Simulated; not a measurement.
# Bi2O6Al2, r2SCAN: a self-consistent calculation at fixed positions

Program: an electronic-structure code (development build), plane waves with its own PAW datasets. The cell is strained, with displaced atoms. It was generated, and needn't be a real material.

## Input

Lengths are in Å, energies in eV and positions fractional. Keys for the starting density, mixing and convergence are left out.

```yaml
crystal:
  lattice:
    - [2.734782, 4.601752, 0.192499]
    - [-2.746155, 4.608318, 0.164765]
    - [0.026824, -2.898714, 4.339024]
  atoms:
    - { symbol: Bi, position: [0.019351, 0.000519, 0.029754] }
    - { symbol: Bi, position: [0.484133, 0.49215, 0.471253] }
    - { symbol: O, position: [0.489443, 0.450033, 0.895698] }
    - { symbol: O, position: [0.954077, 0.474255, 0.851194] }
    - { symbol: O, position: [0.438159, 0.960776, 0.872956] }
    - { symbol: O, position: [0.425785, 0.951004, 0.36688] }
    - { symbol: O, position: [0.918495, 0.00894, 0.378196] }
    - { symbol: O, position: [0.981956, 0.436537, 0.370614] }
    - { symbol: Al, position: [0.227131, 0.217321, 0.674901] }
    - { symbol: Al, position: [0.705006, 0.70916, 0.159535] }
kpoints:
  mp_grid: { grid: [4, 4, 4], shift: [0.5, 0.0, 0.5] }
magnetization:
  spin_polarized: false
scf:
  occupations: { method: fermi_dirac }
  lower_state_search: "off"
hamiltonian:
  pseudopotentials: { kind: paw }
  xc: r2scan
basis:
  ecutwfc: 500
```

## Result

- Free energy: -29320.1894 eV per cell, -2932.0189 eV per atom (its zero depends on the PAW datasets)
- Energy extrapolated to zero smearing: -29320.1894 eV per cell
- Valence electrons: 72
- k-points at the start of the run: 32
- Spin: not polarised

Electrons near each atom are the smooth valence density's integral over a sphere (radii in Å: Bi 1.40, O 0.95, Al 1.40). The spheres may overlap, only waves up to 11 Å⁻¹ are summed, and the values aren't ionic charges.

| Atom | Electrons |
|---|---|
| Bi 1 | 12.90 |
| Bi 2 | 12.52 |
| O 3 | 5.80 |
| O 4 | 5.81 |
| O 5 | 5.83 |
| O 6 | 5.88 |
| O 7 | 5.80 |
| O 8 | 5.83 |
| Al 9 | 4.26 |
| Al 10 | 3.46 |

Long-wave Fourier components of the smooth valence density, as the integral over the cell of the density times exp(-iG·r), in electrons:

| h k l | d, Å | Re | Im |
|---|---|---|---|
| 1 0 0 | 4.503 | -0.05 | -2.43 |
| 0 1 0 | 4.488 | 0.32 | -2.56 |
| 0 0 1 | 4.448 | 0.27 | -3.82 |
| 1 1 -1 | 4.245 | 0.57 | 2.58 |
| 1 1 0 | 3.928 | 10.1 | -7.86 |
| 0 1 -1 | 3.795 | 9.87 | 7.76 |
| 1 0 -1 | 3.758 | 8.35 | 4.79 |
| 1 0 1 | 2.785 | 8.18 | -5.87 |
| 0 1 1 | 2.763 | 8.65 | -5.55 |
| 1 -1 0 | 2.740 | 5.54 | 0.17 |
| 1 2 -1 | 2.677 | 5.85 | 0.91 |
| 2 1 -1 | 2.670 | 6.24 | -0.50 |
| 1 1 -2 | 2.606 | 10.5 | 7.33 |
| 1 1 1 | 2.389 | 0.27 | -4.07 |

This state isn't known to be the ground state.
